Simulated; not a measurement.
# YTe, PBE: a self-consistent calculation at fixed positions

Program: an electronic-structure code (development build), plane waves with its own PAW datasets. The cell matches entry 1539910 of the Crystallography Open Database, at 0.987 times its volume per atom.

## Input

Lengths are in Å, energies in eV and positions fractional. Keys for the starting density, mixing and convergence are left out.

```yaml
crystal:
  lattice:
    - [0.0, 3.026625, 3.026625]
    - [3.026625, 0.0, 3.026625]
    - [3.026625, 3.026625, 0.0]
  atoms:
    - { symbol: "Y", position: [0.0, 0.0, 0.0] }
    - { symbol: Te, position: [0.5, 0.5, 0.5] }
kpoints:
  mp_grid: { grid: [5, 5, 5], shift: [0.0, 0.0, 0.0] }
magnetization:
  spin_polarized: false
scf:
  occupations: { method: fermi_dirac }
  lower_state_search: "off"
hamiltonian:
  pseudopotentials: { kind: paw }
  xc: pbe
basis:
  ecutwfc: 420
```

## Result

- Free energy: -10831.2674 eV per cell, -5415.6337 eV per atom (its zero depends on the PAW datasets)
- Energy extrapolated to zero smearing: -10831.2460 eV per cell
- Valence electrons: 27
- k-points at the start of the run: 10
- Spin: not polarised

Electrons near each atom are the smooth valence density's integral over a sphere (radii in Å: Y 1.40, Te 1.40). The spheres may overlap, only waves up to 11 Å⁻¹ are summed, and the values aren't ionic charges.

| Atom | Electrons |
|---|---|
| Y 1 | 8.93 |
| Te 2 | 14.33 |

Long-wave Fourier components of the smooth valence density, as its integral over the cell times exp(-iG·r), in electrons:

| h k l | d, Å | Re | Im |
|---|---|---|---|
| 0 0 1 | 3.495 | -4.51 | 0.00 |
| 0 1 0 | 3.495 | -4.51 | 0.00 |
| 1 0 0 | 3.495 | -4.51 | 0.00 |
| 1 1 1 | 3.495 | -4.51 | 0.00 |
| 0 1 1 | 3.027 | 14.7 | 0.00 |
| 1 0 1 | 3.027 | 14.7 | 0.00 |
| 1 1 0 | 3.027 | 14.7 | 0.00 |
| 0 1 -1 | 2.140 | 9.76 | 0.00 |
| 1 0 -1 | 2.140 | 9.76 | 0.00 |
| 1 1 2 | 2.140 | 9.76 | 0.00 |
| 1 2 1 | 2.140 | 9.76 | 0.00 |
| 1 -1 0 | 2.140 | 9.76 | 0.00 |
| 2 1 1 | 2.140 | 9.76 | 0.00 |
| 0 1 2 | 1.825 | -2.88 | 0.00 |

This state isn't known to be the ground state.
